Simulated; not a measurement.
# LuC, LDA with spin-orbit coupling: a self-consistent calculation at fixed positions

Program: an electronic-structure code (development build), plane waves with its own PAW datasets. The cell is a known structure type with other elements put in, then strained and with its atoms displaced. It was generated, and needn't be a real material.

## Input

Lengths are in Å, energies in eV and positions fractional. Keys for the starting density, mixing and convergence are left out.

```yaml
crystal:
  lattice:
    - [-0.008587, 2.342261, 2.325425]
    - [2.3831, -0.035006, 2.351843]
    - [2.387519, 2.373099, -0.039425]
  atoms:
    - { symbol: Lu, position: [0.043387, 0.005631, 0.015581] }
    - { symbol: C, position: [0.547163, 0.470599, 0.508789] }
kpoints:
  mp_grid: { grid: [7, 6, 6], shift: [0.0, 0.0, 0.5] }
magnetization:
  noncollinear: true
  spin_orbit: true
scf:
  occupations: { method: fermi_dirac, width: 0.012 }
hamiltonian:
  pseudopotentials: { kind: paw_fr }
  xc: lda
basis:
  ecutwfc: 420
```

## Result

- Free energy: -14752.7238 eV per cell, -7376.3619 eV per atom (its zero depends on the PAW datasets)
- Energy extrapolated to zero smearing: -14752.7235 eV per cell
- Valence electrons: 29
- k-points at the start of the run: 126
- Spin: spinor wavefunctions, with every site's spin moment under 0.01 μB

Electrons near each atom are the smooth valence density's integral over a sphere (radii in Å: Lu 1.40, C 1.06). The spheres may overlap, only waves up to 11 Å⁻¹ are summed, and the values aren't ionic charges.

| Atom | Electrons |
|---|---|
| Lu 1 | 23.34 |
| C 2 | 3.72 |

Long-wave Fourier components of the smooth valence density, as its integral over the cell times exp(-iG·r), in electrons:

| h k l | d, Å | Re | Im |
|---|---|---|---|
| 0 0 1 | 2.770 | 14.1 | -1.48 |
| 0 1 0 | 2.764 | 14.2 | -0.99 |
| 1 0 0 | 2.722 | 13.6 | -3.74 |
| 1 1 1 | 2.709 | 12.8 | -6.04 |
| 0 1 1 | 2.390 | 16.3 | -1.70 |
| 1 0 1 | 2.374 | 15.3 | -5.90 |
| 1 1 0 | 2.358 | 15.6 | -4.58 |
| 0 1 -1 | 1.697 | 10.9 | 0.81 |
| 1 -1 0 | 1.686 | 10.5 | -2.71 |
| 1 0 -1 | 1.683 | 10.6 | -1.93 |
| 1 1 2 | 1.683 | 9.55 | -5.04 |
| 1 2 1 | 1.674 | 9.78 | -4.27 |
| 2 1 1 | 1.650 | 8.26 | -6.47 |
| 0 1 2 | 1.444 | 7.43 | -1.87 |

This state isn't known to be the ground state.
